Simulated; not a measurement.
# Mn2Na2O8, r2SCAN: a self-consistent calculation at fixed positions

Program: an electronic-structure code (development build), plane waves with its own PAW datasets. The cell is a known structure type with other elements put in, at an estimated volume. It was generated, and needn't be a real material.

## Input

Lengths are in Å, energies in eV and positions fractional. Keys for the starting density, mixing and convergence are left out.

```yaml
crystal:
  lattice:
    - [0.0, 5.25538387, 0.0]
    - [5.25538387, 0.0, 0.0]
    - [2.62769143, 2.62769143, -6.08599486]
  atoms:
    - { symbol: Mn, position: [0.0, 0.0, 0.0] }
    - { symbol: Mn, position: [0.75, 0.25, 0.5] }
    - { symbol: Na, position: [0.5, 0.5, 0.0] }
    - { symbol: Na, position: [0.25, 0.75, 0.5] }
    - { symbol: O, position: [0.19, 0.317, 0.854] }
    - { symbol: O, position: [0.067, 0.206, 0.354] }
    - { symbol: O, position: [0.956, 0.829, 0.854] }
    - { symbol: O, position: [0.579, 0.44, 0.354] }
    - { symbol: O, position: [0.56, 0.933, 0.646] }
    - { symbol: O, position: [0.683, 0.044, 0.146] }
    - { symbol: O, position: [0.794, 0.421, 0.646] }
    - { symbol: O, position: [0.171, 0.81, 0.146] }
kpoints:
  mp_grid: { grid: [4, 4, 3], shift: [0.5, 0.5, 0.0] }
magnetization:
  spin_polarized: false
scf:
  occupations: { method: gaussian, width: 0.0163 }
  lower_state_search: "off"
hamiltonian:
  pseudopotentials: { kind: paw }
  xc: r2scan
basis:
  ecutwfc: 500
```

## Result

- Free energy: -15329.5279 eV per cell, -1277.4607 eV per atom (its zero depends on the PAW datasets)
- Energy extrapolated to zero smearing: -15329.5279 eV per cell
- Valence electrons: 96
- k-points at the start of the run: 24
- Spin: not polarised

Electrons near each atom are the smooth valence density's integral over a sphere (radii in Å: Mn 1.40, Na 1.40, O 0.95). The spheres may overlap, only waves up to 11 Å⁻¹ are summed, and the values aren't ionic charges.

| Atom | Electrons |
|---|---|
| Mn 1 | 17.33 |
| Mn 2 | 17.33 |
| Na 3 | 8.18 |
| Na 4 | 8.18 |
| O 5 | 5.58 |
| O 6 | 5.58 |
| O 7 | 5.58 |
| O 8 | 5.58 |
| O 9 | 5.58 |
| O 10 | 5.58 |
| O 11 | 5.58 |
| O 12 | 5.58 |

Long-wave Fourier components of the smooth valence density, as the integral over the cell of the density times exp(-iG·r), in electrons:

| h k l | d, Å | Re | Im |
|---|---|---|---|
| 0 1 0 | 4.825 | 8.94 | -8.94 |
| 0 1 1 | 4.825 | 8.94 | 8.94 |
| 1 0 0 | 4.825 | 8.94 | 8.94 |
| 1 0 1 | 4.825 | 8.94 | -8.94 |
| 0 1 2 | 3.212 | 11.4 | -11.4 |
| 0 1 -1 | 3.212 | 11.4 | 11.4 |
| 1 0 2 | 3.212 | 11.4 | 11.4 |
| 1 0 -1 | 3.212 | 11.4 | -11.4 |
| 1 1 0 | 3.172 | 35.0 | 0.00 |
| 1 -1 1 | 3.172 | 35.0 | 0.00 |
| 1 -1 -1 | 3.172 | 35.0 | 0.00 |
| 1 1 2 | 3.172 | 35.0 | 0.00 |
| 0 0 2 | 3.043 | 24.5 | 0.00 |
| 0 2 1 | 2.628 | 16.8 | 0.00 |

This state isn't known to be the ground state. Spin polarisation was switched off, and a magnetic state may lie much lower.
